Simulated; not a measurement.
# Ir6Ge5B2, LDA: a self-consistent calculation at fixed positions

Program: an electronic-structure code (development build), plane waves with its own PAW datasets. The cell is a known structure type with other elements put in, at an estimated volume. It was generated, and needn't be a real material.

## Input

Lengths are in Å, energies in eV and positions fractional. Keys for the starting density, mixing and convergence are left out.

```yaml
crystal:
  lattice:
    - [6.257974, 0.0, 0.0]
    - [-3.128987, 5.419567, 0.0]
    - [0.0, 0.0, 5.310404]
  atoms:
    - { symbol: Ir, position: [0.2551, 0.0, 0.2545] }
    - { symbol: Ir, position: [0.7449, 0.7449, 0.7455] }
    - { symbol: Ir, position: [0.0, 0.2551, 0.2545] }
    - { symbol: Ir, position: [0.2551, 0.0, 0.7455] }
    - { symbol: Ir, position: [0.7449, 0.7449, 0.2545] }
    - { symbol: Ir, position: [0.0, 0.2551, 0.7455] }
    - { symbol: Ge, position: [0.3333, 0.6667, 0.5] }
    - { symbol: Ge, position: [0.6667, 0.3333, 0.5] }
    - { symbol: Ge, position: [0.0, 0.5968, 0.0] }
    - { symbol: Ge, position: [0.5968, 0.0, 0.0] }
    - { symbol: Ge, position: [0.4032, 0.4032, 0.0] }
    - { symbol: B, position: [0.0, 0.0, 0.0] }
    - { symbol: B, position: [0.0, 0.0, 0.5] }
kpoints:
  mp_grid: { grid: [4, 4, 4], shift: [0.0, 0.0, 0.5] }
magnetization:
  spin_polarized: false
scf:
  occupations: { method: fermi_dirac }
  lower_state_search: "off"
hamiltonian:
  pseudopotentials: { kind: paw }
  xc: lda
basis:
  ecutwfc: 420
```

## Result

- Free energy: -91360.5391 eV per cell, -7027.7338 eV per atom (its zero depends on the PAW datasets)
- Energy extrapolated to zero smearing: -91360.4707 eV per cell
- Valence electrons: 178
- k-points at the start of the run: 14
- Spin: not polarised

Electrons near each atom are the smooth valence density's integral over a sphere (radii in Å: Ir 1.40, Ge 1.40, B 1.15). The spheres may overlap, only waves up to 11 Å⁻¹ are summed, and the values aren't ionic charges.

| Atom | Electrons |
|---|---|
| Ir 1 | 16.56 |
| Ir 2 | 16.56 |
| Ir 3 | 16.56 |
| Ir 4 | 16.56 |
| Ir 5 | 16.56 |
| Ir 6 | 16.56 |
| Ge 7 | 12.99 |
| Ge 8 | 12.99 |
| Ge 9 | 13.32 |
| Ge 10 | 13.32 |
| Ge 11 | 13.32 |
| B 12 | 3.85 |
| B 13 | 3.94 |

Long-wave Fourier components of the smooth valence density, as its integral over the cell times exp(-iG·r), in electrons:

| h k l | d, Å | Re | Im |
|---|---|---|---|
| 1 0 0 | 5.420 | 11.4 | 0.00 |
| 0 1 0 | 5.420 | 11.4 | 0.00 |
| 1 -1 0 | 5.420 | 11.4 | 0.00 |
| 0 0 1 | 5.310 | 9.64 | 0.00 |
| 0 1 1 | 3.793 | 3.26 | 0.00 |
| 0 1 -1 | 3.793 | 3.26 | 0.00 |
| 1 0 1 | 3.793 | 3.26 | 0.00 |
| 1 0 -1 | 3.793 | 3.26 | 0.00 |
| 1 -1 1 | 3.793 | 3.27 | 0.00 |
| 1 -1 -1 | 3.793 | 3.27 | 0.00 |
| 1 1 0 | 3.129 | -12.2 | -22.2 |
| 2 -1 0 | 3.129 | -12.2 | 22.2 |
| 1 -2 0 | 3.129 | -12.2 | -22.2 |
| 2 0 0 | 2.710 | -9.16 | 0.00 |

This state isn't known to be the ground state.
